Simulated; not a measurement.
# Cd2Se2, r2SCAN: a self-consistent calculation at fixed positions

Program: an electronic-structure code (development build), plane waves with its own PAW datasets. The cell matches entry 9011664 of the Crystallography Open Database, at 1.000 times its volume per atom.

## Input

Lengths are in Å, energies in eV and positions fractional. Keys for the starting density, mixing and convergence are left out.

```yaml
crystal:
  lattice:
    - [4.29854118, 0.0, 0.0]
    - [-2.14927059, 3.72264567, 0.0]
    - [0.0, 0.0, 7.01526721]
  atoms:
    - { symbol: Cd, position: [0.66667, 0.33333, 0.0] }
    - { symbol: Cd, position: [0.33334, 0.66667, 0.5] }
    - { symbol: Se, position: [0.66667, 0.33333, 0.375] }
    - { symbol: Se, position: [0.33334, 0.66667, 0.875] }
kpoints:
  mp_grid: { grid: [5, 5, 3], shift: [0.0, 0.0, 0.0] }
magnetization:
  spin_polarized: false
scf:
  occupations: { method: fermi_dirac }
  lower_state_search: "off"
hamiltonian:
  pseudopotentials: { kind: paw }
  xc: r2scan
basis:
  ecutwfc: 500
```

## Result

- Free energy: -27495.6464 eV per cell, -6873.9116 eV per atom (its zero depends on the PAW datasets)
- Energy extrapolated to zero smearing: -27495.6463 eV per cell
- Valence electrons: 72
- k-points at the start of the run: 10
- Spin: not polarised

Electrons near each atom are the smooth valence density's integral over a sphere (radii in Å: Cd 1.40, Se 1.40). The spheres may overlap, only waves up to 11 Å⁻¹ are summed, and the values aren't ionic charges.

| Atom | Electrons |
|---|---|
| Cd 1 | 18.74 |
| Cd 2 | 18.74 |
| Se 3 | 15.15 |
| Se 4 | 15.15 |

Long-wave Fourier components of the smooth valence density, as its integral over the cell times exp(-iG·r), in electrons:

| h k l | d, Å | Re | Im |
|---|---|---|---|
| 0 1 0 | 3.723 | -27.5 | 0.00 |
| 1 0 0 | 3.723 | -27.5 | 0.00 |
| 1 -1 0 | 3.723 | -27.5 | 0.00 |
| 0 0 2 | 3.508 | 29.5 | 24.0 |
| 0 1 1 | 3.288 | -14.2 | -10.5 |
| 0 1 -1 | 3.288 | 14.2 | -10.5 |
| 1 0 1 | 3.288 | 14.2 | 10.5 |
| 1 0 -1 | 3.288 | -14.2 | 10.5 |
| 1 -1 1 | 3.288 | -14.2 | -10.5 |
| 1 -1 -1 | 3.288 | 14.2 | -10.5 |
| 0 1 2 | 2.553 | -11.9 | -9.67 |
| 0 1 -2 | 2.553 | -11.9 | 9.67 |
| 1 0 2 | 2.553 | -11.9 | -9.67 |
| 1 0 -2 | 2.553 | -11.9 | 9.67 |

This state isn't known to be the ground state.
